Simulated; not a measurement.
# F6CdSn, a composed functional: a self-consistent calculation at fixed positions

Program: an electronic-structure code (development build), plane waves with its own PAW datasets. The cell is a known structure type with other elements put in, at an estimated volume. It was generated, and needn't be a real material.

## Input

Lengths are in Å, energies in eV and positions fractional. Keys for the starting density, mixing and convergence are left out.

```yaml
crystal:
  lattice:
    - [5.316433, 0.0, 0.0]
    - [-2.583691, 4.703593, 0.0]
    - [0.070297, -2.805072, 5.02309]
  atoms:
    - { symbol: F, position: [0.2508, 0.8537, 0.7367] }
    - { symbol: F, position: [0.7492, 0.1463, 0.2633] }
    - { symbol: F, position: [0.5758, 0.4399, 0.7232] }
    - { symbol: F, position: [0.4242, 0.5601, 0.2768] }
    - { symbol: F, position: [0.8644, 0.1243, 0.7376] }
    - { symbol: F, position: [0.1356, 0.8757, 0.2624] }
    - { symbol: Cd, position: [0.0, 0.0, 0.0] }
    - { symbol: Sn, position: [0.5, 0.0, 0.5] }
kpoints:
  mp_grid: { grid: [4, 5, 4], shift: [0.0, 0.5, 0.0] }
magnetization:
  spin_polarized: false
scf:
  occupations: { method: fermi_dirac }
  lower_state_search: "off"
hamiltonian:
  pseudopotentials: { kind: paw }
  xc: { exchange: b88, correlation: pbe }
basis:
  ecutwfc: 420
```

## Result

- Free energy: -19178.5488 eV per cell, -2397.3186 eV per atom (its zero depends on the PAW datasets)
- Energy extrapolated to zero smearing: -19178.5488 eV per cell
- Valence electrons: 76
- k-points at the start of the run: 42
- Spin: not polarised

Electrons near each atom are the smooth valence density's integral over a sphere (radii in Å: F 0.96, Cd 1.40, Sn 1.40). The spheres may overlap, only waves up to 11 Å⁻¹ are summed, and the values aren't ionic charges.

| Atom | Electrons |
|---|---|
| F 1 | 6.73 |
| F 2 | 6.73 |
| F 3 | 6.72 |
| F 4 | 6.72 |
| F 5 | 6.73 |
| F 6 | 6.73 |
| Cd 7 | 18.63 |
| Sn 8 | 12.71 |

Long-wave Fourier components of the smooth valence density, as the integral over the cell of the density times exp(-iG·r), in electrons:

| h k l | d, Å | Re | Im |
|---|---|---|---|
| 0 0 1 | 5.023 | 1.74 | 0.00 |
| 1 0 0 | 4.513 | 2.98 | 0.00 |
| 1 -1 0 | 4.412 | 3.41 | 0.00 |
| 0 1 -1 | 4.400 | 3.14 | 0.00 |
| 0 1 0 | 4.107 | 30.2 | 0.00 |
| 1 -1 1 | 3.902 | 28.6 | 0.00 |
| 1 0 -1 | 3.869 | 28.5 | 0.00 |
| 1 0 1 | 3.006 | 20.3 | 0.00 |
| 1 -1 -1 | 2.932 | 16.8 | 0.00 |
| 0 1 -2 | 2.848 | 17.2 | 0.00 |
| 1 1 -1 | 2.713 | 10.2 | 0.00 |
| 1 -2 1 | 2.680 | 2.66 | 0.00 |
| 2 -1 0 | 2.657 | 3.02 | 0.00 |
| 0 1 1 | 2.615 | 8.40 | 0.00 |

This state isn't known to be the ground state.
